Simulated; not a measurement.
# Nb2Li4O6, LDA: a self-consistent calculation at fixed positions

Program: an electronic-structure code (development build), plane waves with its own PAW datasets. The cell is a known structure type with other elements put in, at an estimated volume. It was generated, and needn't be a real material.

## Input

Lengths are in Å, energies in eV and positions fractional. Keys for the starting density, mixing and convergence are left out.

```yaml
crystal:
  lattice:
    - [5.058251, 0.0, 0.0]
    - [-2.529125, 4.380575, 0.0]
    - [-2.529125, 1.460188, 5.015749]
  atoms:
    - { symbol: Nb, position: [0.0, 0.0, 0.0] }
    - { symbol: Nb, position: [0.5, 0.5, 0.5] }
    - { symbol: Li, position: [0.312, 0.688, 0.936] }
    - { symbol: Li, position: [0.812, 0.188, 0.436] }
    - { symbol: Li, position: [0.169, 0.831, 0.507] }
    - { symbol: Li, position: [0.669, 0.331, 0.007] }
    - { symbol: O, position: [0.8971, 0.7369, 0.7653] }
    - { symbol: O, position: [0.2631, 0.3949, 0.7653] }
    - { symbol: O, position: [0.6051, 0.1029, 0.7653] }
    - { symbol: O, position: [0.7631, 0.6029, 0.2653] }
    - { symbol: O, position: [0.1051, 0.2369, 0.2653] }
    - { symbol: O, position: [0.3971, 0.8949, 0.2653] }
kpoints:
  mp_grid: { grid: [4, 4, 4], shift: [0.0, 0.0, 0.0] }
magnetization:
  spin_polarized: false
scf:
  occupations: { method: fermi_dirac }
  lower_state_search: "off"
hamiltonian:
  pseudopotentials: { kind: paw }
  xc: lda
basis:
  ecutwfc: 420
```

## Result

- Free energy: -13036.2588 eV per cell, -1086.3549 eV per atom (its zero depends on the PAW datasets)
- Energy extrapolated to zero smearing: -13036.1653 eV per cell
- Valence electrons: 74
- k-points at the start of the run: 13
- Spin: not polarised

Electrons near each atom are the smooth valence density's integral over a sphere (radii in Å: Nb 1.40, Li 1.40, O 0.95). The spheres may overlap, only waves up to 11 Å⁻¹ are summed, and the values aren't ionic charges.

| Atom | Electrons |
|---|---|
| Nb 1 | 11.81 |
| Nb 2 | 11.81 |
| Li 3 | 3.58 |
| Li 4 | 3.58 |
| Li 5 | 3.71 |
| Li 6 | 3.71 |
| O 7 | 5.72 |
| O 8 | 5.72 |
| O 9 | 5.72 |
| O 10 | 5.72 |
| O 11 | 5.72 |
| O 12 | 5.72 |

Long-wave Fourier components of the smooth valence density, as its integral over the cell times exp(-iG·r), in electrons:

| h k l | d, Å | Re | Im |
|---|---|---|---|
| 0 1 1 | 3.786 | 13.4 | -1.61 |
| 1 0 -1 | 3.786 | 13.4 | 1.61 |
| 1 -1 0 | 3.786 | 13.4 | -1.61 |
| 1 0 1 | 2.854 | 9.07 | -0.85 |
| 0 1 -1 | 2.854 | 9.07 | 0.85 |
| 1 -1 -2 | 2.854 | 9.07 | 0.85 |
| 1 -2 -1 | 2.529 | 6.17 | 0.00 |
| 2 -1 -1 | 2.529 | 6.17 | 0.00 |
| 1 1 0 | 2.529 | 6.17 | 0.00 |
| 0 0 2 | 2.508 | -6.56 | 6.76 |
| 1 1 1 | 2.258 | -17.8 | 1.74 |
| 1 -2 0 | 2.258 | -17.8 | 1.74 |
| 1 -2 -2 | 2.258 | 17.8 | 1.74 |
| 2 -1 0 | 2.258 | 17.8 | -1.74 |

This state isn't known to be the ground state.
